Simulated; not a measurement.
# F3KCa, r2SCAN0: a self-consistent calculation at fixed positions

Program: an electronic-structure code (development build), plane waves with its own PAW datasets. The cell is a known structure type with other elements put in, then strained and with its atoms displaced. It was generated, and needn't be a real material.

## Input

Lengths are in Å, energies in eV and positions fractional. Keys for the starting density, mixing and convergence are left out.

```yaml
crystal:
  lattice:
    - [4.377766, -0.010555, 0.006155]
    - [-0.010555, 4.373882, -0.010335]
    - [0.006155, -0.010335, 4.417261]
  atoms:
    - { symbol: F, position: [0.99589, 0.497402, 0.499771] }
    - { symbol: F, position: [0.495659, 0.998425, 0.498376] }
    - { symbol: F, position: [0.50121, 0.505642, 0.006521] }
    - { symbol: K, position: [0.003661, 0.992841, 0.993404] }
    - { symbol: Ca, position: [0.49164, 0.509578, 0.498498] }
kpoints:
  mp_grid: { grid: [3, 3, 3], shift: [0, 0, 0] }
magnetization:
  spin_polarized: false
scf:
  occupations: { method: fermi_dirac, width: 0.085 }
hamiltonian:
  pseudopotentials: { kind: paw }
  xc: r2scan0
basis:
  ecutwfc: 500
```

## Result

The hybrid ran on the mesh above. Its free energy and density were then corrected to a 4×4×4 mesh, by adding the change that an r2SCAN run showed between the two meshes.

- Free energy: -5801.5945 eV per cell, -1160.3189 eV per atom (its zero depends on the PAW datasets)
- Valence electrons: 40
- k-points at the start of the run: 14
- Spin: not polarised

Electrons near each atom are the smooth valence density's integral over a sphere (radii in Å: F 0.96, K 1.40, Ca 1.40). The spheres may overlap, only waves up to 11 Å⁻¹ are summed, and the values aren't ionic charges.

| Atom | Electrons |
|---|---|
| F 1 | 6.78 |
| F 2 | 6.78 |
| F 3 | 6.77 |
| K 4 | 7.78 |
| Ca 5 | 8.75 |

Long-wave Fourier components of the smooth valence density, as its integral over the cell times exp(-iG·r), in electrons:

| h k l | d, Å | Re | Im |
|---|---|---|---|
| 0 0 1 | 4.417 | -7.16 | -0.14 |
| 1 0 0 | 4.378 | -7.12 | -0.49 |
| 0 1 0 | 4.374 | -7.12 | 0.91 |
| 0 1 -1 | 3.115 | 5.31 | -0.33 |
| 1 0 1 | 3.114 | 5.31 | 0.80 |
| 1 0 -1 | 3.105 | 5.29 | -0.32 |
| 1 -1 0 | 3.102 | 5.25 | 0.31 |
| 0 1 1 | 3.101 | 5.29 | 0.58 |
| 1 1 0 | 3.087 | 5.27 | -0.63 |
| 1 -1 1 | 2.545 | 14.5 | -0.58 |
| 1 -1 -1 | 2.532 | 14.4 | -0.54 |
| 1 1 -1 | 2.532 | 14.4 | 0.33 |
| 1 1 1 | 2.529 | 14.4 | 0.29 |
| 0 0 2 | 2.209 | 21.1 | 0.10 |

This state isn't known to be the ground state.
